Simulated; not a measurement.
# VO3La, r2SCAN: a self-consistent calculation at fixed positions

Program: an electronic-structure code (development build), plane waves with its own PAW datasets. The cell is a known structure type with other elements put in, at an estimated volume. It was generated, and needn't be a real material.

## Input

Lengths are in Å, energies in eV and positions fractional. Keys for the starting density, mixing and convergence are left out.

```yaml
crystal:
  lattice:
    - [4.04978316, 0.0, 0.0]
    - [0.0, 4.04978316, 0.0]
    - [0.0, 0.0, 4.04978316]
  atoms:
    - { symbol: V, position: [0.0, 0.0, 0.0], spin: 2.0 }
    - { symbol: O, position: [0.5, 0.0, 0.0] }
    - { symbol: O, position: [0.0, 0.5, 0.0] }
    - { symbol: O, position: [0.0, 0.0, 0.5] }
    - { symbol: La, position: [0.5, 0.5, 0.5] }
kpoints:
  mp_grid: { grid: [5, 5, 5], shift: [0.0, 0.0, 0.0] }
magnetization:
  spin_polarized: true
scf:
  occupations: { method: gaussian, width: 0.0132 }
hamiltonian:
  pseudopotentials: { kind: paw }
  xc: r2scan
basis:
  ecutwfc: 500
```

## Result

- Free energy: -10895.3669 eV per cell, -2179.0734 eV per atom (its zero depends on the PAW datasets)
- Energy extrapolated to zero smearing: -10895.3666 eV per cell
- Valence electrons: 42
- k-points at the start of the run: 63 (the crystal's symmetry wasn't imposed)
- Spin: collinear
- Total spin moment of the cell: about 2.0 μB

Electrons near each atom are the smooth valence density's integral over a sphere (radii in Å: V 1.40, O 0.95, La 1.40). The spheres may overlap, only waves up to 11 Å⁻¹ are summed, and the values aren't ionic charges. The spin moments are the program's own, from other spheres that don't overlap.

| Atom | Electrons | Spin moment, μB |
|---|---|---|
| V 1 | 12.73 | 1.50 |
| O 2 | 5.70 | 0.01 |
| O 3 | 5.70 | 0.01 |
| O 4 | 5.70 | 0.01 |
| La 5 | 7.98 | 0.05 |

Long-wave Fourier components of the smooth valence density, as the integral over the cell of the density times exp(-iG·r), in electrons:

| h k l | d, Å | Re | Im |
|---|---|---|---|
| 0 0 1 | 4.050 | 9.15 | 0.00 |
| 0 1 0 | 4.050 | 9.15 | 0.00 |
| 1 0 0 | 4.050 | 9.15 | 0.00 |
| 0 1 1 | 2.864 | 7.25 | 0.00 |
| 0 1 -1 | 2.864 | 7.19 | 0.00 |
| 1 0 1 | 2.864 | 7.25 | 0.00 |
| 1 0 -1 | 2.864 | 7.19 | 0.00 |
| 1 1 0 | 2.864 | 7.25 | 0.00 |
| 1 -1 0 | 2.864 | 7.19 | 0.00 |
| 1 1 1 | 2.338 | -6.64 | 0.00 |
| 1 1 -1 | 2.338 | -6.68 | 0.00 |
| 1 -1 1 | 2.338 | -6.68 | 0.00 |
| 1 -1 -1 | 2.338 | -6.68 | 0.00 |
| 0 0 2 | 2.025 | 16.5 | 0.00 |

This state isn't known to be the ground state.
